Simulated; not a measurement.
# Mn2F4, PBE +U: a self-consistent calculation at fixed positions

Program: an electronic-structure code (development build), plane waves with its own PAW datasets. The cell is a known structure type with other elements put in, at an estimated volume. It was generated, and needn't be a real material.

## Input

Lengths are in Å, energies in eV and positions fractional. Keys for the starting density, mixing and convergence are left out.

```yaml
crystal:
  lattice:
    - [5.07008971, 0.0, 0.0]
    - [0.0, 5.07008971, 0.0]
    - [0.0, 0.0, 3.33283197]
  atoms:
    - { symbol: Mn, position: [0.0, 0.0, 0.0], spin: 5.0 }
    - { symbol: Mn, position: [0.5, 0.5, 0.5], spin: 5.0 }
    - { symbol: F, position: [0.304, 0.304, 0.0] }
    - { symbol: F, position: [0.696, 0.696, 0.0] }
    - { symbol: F, position: [0.804, 0.196, 0.5] }
    - { symbol: F, position: [0.196, 0.804, 0.5] }
kpoints:
  mp_grid: { grid: [4, 4, 5], shift: [0.5, 0.5, 0.5] }
magnetization:
  spin_polarized: true
scf:
  occupations: { method: fermi_dirac }
  lower_state_search: full
hamiltonian:
  pseudopotentials: { kind: paw }
  xc: pbe
  hubbard:
    projectors: all-electron-ortho-atomic
    sites: [{ species: Mn, l: d, u_eff: 4.38 }]
basis:
  ecutwfc: 420
```

## Result

- Free energy: -11033.0741 eV per cell, -1838.8457 eV per atom (its zero depends on the PAW datasets)
- Energy extrapolated to zero smearing: -11033.0741 eV per cell
- Valence electrons: 58
- k-points at the start of the run: 40 (the crystal's symmetry wasn't imposed)
- Spin: collinear
- Total spin moment of the cell: about 0.0 μB

Electrons near each atom are the smooth valence density's integral over a sphere (radii in Å: Mn 1.40, F 0.96). The spheres may overlap, only waves up to 11 Å⁻¹ are summed, and the values aren't ionic charges. The spin moments are the program's own, from other spheres that don't overlap.

| Atom | Electrons | Spin moment, μB |
|---|---|---|
| Mn 1 | 13.85 | -4.31 |
| Mn 2 | 13.85 | 4.31 |
| F 3 | 6.72 | 0.02 |
| F 4 | 6.72 | 0.02 |
| F 5 | 6.72 | -0.02 |
| F 6 | 6.72 | -0.02 |

Long-wave Fourier components of the smooth valence density, as its integral over the cell times exp(-iG·r), in electrons:

| h k l | d, Å | Re | Im |
|---|---|---|---|
| 1 1 0 | 3.585 | 25.0 | 0.00 |
| 1 -1 0 | 3.585 | 25.0 | 0.00 |
| 0 1 1 | 2.785 | 12.7 | 0.00 |
| 0 1 -1 | 2.785 | 12.7 | 0.00 |
| 1 0 1 | 2.785 | 12.7 | 0.00 |
| 1 0 -1 | 2.785 | 12.7 | 0.00 |
| 0 2 0 | 2.535 | 3.20 | 0.00 |
| 2 0 0 | 2.535 | 3.20 | 0.00 |
| 1 1 1 | 2.441 | -17.2 | 0.00 |
| 1 1 -1 | 2.441 | -17.2 | 0.00 |
| 1 -1 1 | 2.441 | 17.2 | 0.00 |
| 1 -1 -1 | 2.441 | 17.2 | 0.00 |
| 1 2 0 | 2.267 | 10.7 | 0.00 |
| 1 -2 0 | 2.267 | -10.7 | 0.00 |

This state isn't known to be the ground state.
